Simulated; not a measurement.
# RbF3V, a composed functional: a self-consistent calculation at fixed positions

Program: an electronic-structure code (development build), plane waves with its own PAW datasets. The cell matches entry 4344528 of the Crystallography Open Database, at 1.016 times its volume per atom.

## Input

Lengths are in Å, energies in eV and positions fractional. Keys for the starting density, mixing and convergence are left out.

```yaml
crystal:
  lattice:
    - [4.203945, 0.0, 0.0]
    - [0.0, 4.203945, 0.0]
    - [0.0, 0.0, 4.203945]
  atoms:
    - { symbol: Rb, position: [0.0, 0.0, 0.0] }
    - { symbol: F, position: [0.5, 0.5, 0.0] }
    - { symbol: F, position: [0.0, 0.5, 0.5] }
    - { symbol: F, position: [0.5, 0.0, 0.5] }
    - { symbol: V, position: [0.5, 0.5, 0.5], spin: 2.0 }
kpoints:
  mp_grid: { grid: [4, 4, 4], shift: [0, 0, 0] }
magnetization:
  spin_polarized: true
scf:
  occupations: { method: fermi_dirac }
hamiltonian:
  pseudopotentials: { kind: paw }
  xc:
    exchange: pbe
    correlation: pbe
    exx: [{ coeff: 0.363, omega: 0.623 }, { coeff: 0.11 }]
basis:
  ecutwfc: 420
```

## Result

- Free energy: -8612.6696 eV per cell, -1722.5339 eV per atom (its zero depends on the PAW datasets)
- Energy extrapolated to zero smearing: -8612.6696 eV per cell
- Valence electrons: 43
- k-points at the start of the run: 10
- Spin: collinear
- Total spin moment of the cell: about 3.0 μB

Electrons near each atom are the smooth valence density's integral over a sphere (radii in Å: Rb 1.40, F 0.96, V 1.40). The spheres may overlap, only waves up to 11 Å⁻¹ are summed, and the values aren't ionic charges. The spin moments are the program's own, from other spheres that don't overlap.

| Atom | Electrons | Spin moment, μB |
|---|---|---|
| Rb 1 | 7.47 | 0.00 |
| F 2 | 6.78 | 0.03 |
| F 3 | 6.78 | 0.03 |
| F 4 | 6.78 | 0.03 |
| V 5 | 12.13 | 2.31 |

Long-wave Fourier components of the smooth valence density, as its integral over the cell times exp(-iG·r), in electrons:

| h k l | d, Å | Re | Im |
|---|---|---|---|
| 0 0 1 | 4.204 | -10.5 | 0.00 |
| 0 1 0 | 4.204 | -10.5 | 0.00 |
| 1 0 0 | 4.204 | -10.5 | 0.00 |
| 0 1 1 | 2.973 | 6.92 | 0.00 |
| 0 1 -1 | 2.973 | 6.92 | 0.00 |
| 1 0 1 | 2.973 | 6.92 | 0.00 |
| 1 0 -1 | 2.973 | 6.92 | 0.00 |
| 1 1 0 | 2.973 | 6.92 | 0.00 |
| 1 -1 0 | 2.973 | 6.92 | 0.00 |
| 1 1 1 | 2.427 | 10.3 | 0.00 |
| 1 1 -1 | 2.427 | 10.3 | 0.00 |
| 1 -1 1 | 2.427 | 10.3 | 0.00 |
| 1 -1 -1 | 2.427 | 10.3 | 0.00 |
| 0 0 2 | 2.102 | 21.0 | 0.00 |

This state isn't known to be the ground state.
